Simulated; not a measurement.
# O8S2Bi2, a composed functional: a self-consistent calculation at fixed positions

Program: an electronic-structure code (development build), plane waves with its own PAW datasets. The cell is a known structure type with other elements put in, at an estimated volume. It was generated, and needn't be a real material.

## Input

Lengths are in Å, energies in eV and positions fractional. Keys for the starting density, mixing and convergence are left out.

```yaml
crystal:
  lattice:
    - [4.864769, 0.0, 0.0]
    - [0.0, 4.88641, 0.0]
    - [0.0, 0.0, 6.790299]
  atoms:
    - { symbol: O, position: [0.36, 0.6703, 0.0] }
    - { symbol: O, position: [0.64, 0.1703, 0.5] }
    - { symbol: S, position: [0.6657, 0.7306, 0.0] }
    - { symbol: S, position: [0.3343, 0.2306, 0.5] }
    - { symbol: O, position: [0.7009, 0.0421, 0.0] }
    - { symbol: O, position: [0.2991, 0.5421, 0.5] }
    - { symbol: Bi, position: [0.14161, 0.25, 0.0] }
    - { symbol: Bi, position: [0.85839, 0.75, 0.5] }
    - { symbol: O, position: [0.8052, 0.6013, 0.1798] }
    - { symbol: O, position: [0.8052, 0.6013, 0.8202] }
    - { symbol: O, position: [0.1948, 0.1013, 0.6798] }
    - { symbol: O, position: [0.1948, 0.1013, 0.3202] }
kpoints:
  mp_grid: { grid: [4, 4, 3], shift: [0.0, 0.5, 0.5] }
magnetization:
  spin_polarized: false
scf:
  occupations: { method: fermi_dirac }
  lower_state_search: "off"
hamiltonian:
  pseudopotentials: { kind: paw }
  xc: { exchange: { rpw86: 0.54, b88: 0.46 }, correlation: pbe }
basis:
  ecutwfc: 420
```

## Result

- Free energy: -31308.5485 eV per cell, -2609.0457 eV per atom (its zero depends on the PAW datasets)
- Energy extrapolated to zero smearing: -31308.4645 eV per cell
- Valence electrons: 90
- k-points at the start of the run: 12
- Spin: not polarised

Electrons near each atom are the smooth valence density's integral over a sphere (radii in Å: O 0.95, S 1.32, Bi 1.40). The spheres may overlap, only waves up to 11 Å⁻¹ are summed, and the values aren't ionic charges.

| Atom | Electrons |
|---|---|
| O 1 | 5.88 |
| O 2 | 5.88 |
| S 3 | 9.22 |
| S 4 | 9.22 |
| O 5 | 5.86 |
| O 6 | 5.86 |
| Bi 7 | 12.68 |
| Bi 8 | 12.68 |
| O 9 | 5.88 |
| O 10 | 5.88 |
| O 11 | 5.88 |
| O 12 | 5.88 |

Long-wave Fourier components of the smooth valence density, as its integral over the cell times exp(-iG·r), in electrons:

| h k l | d, Å | Re | Im |
|---|---|---|---|
| 1 0 0 | 4.865 | 7.23 | 0.00 |
| 0 1 1 | 3.966 | -2.81 | -1.89 |
| 0 1 -1 | 3.966 | -2.81 | -1.89 |
| 1 0 1 | 3.955 | 0.00 | 0.24 |
| 1 0 -1 | 3.955 | 0.00 | 0.24 |
| 1 1 0 | 3.447 | -20.4 | -2.81 |
| 1 -1 0 | 3.447 | 20.4 | -2.81 |
| 0 0 2 | 3.395 | 30.1 | 0.00 |
| 1 1 1 | 3.074 | -1.83 | -15.2 |
| 1 1 -1 | 3.074 | -1.83 | -15.2 |
| 1 -1 1 | 3.074 | -1.83 | 15.2 |
| 1 -1 -1 | 3.074 | -1.83 | 15.2 |
| 1 0 2 | 2.784 | -4.40 | 0.00 |
| 1 0 -2 | 2.784 | -4.40 | 0.00 |

This state isn't known to be the ground state.
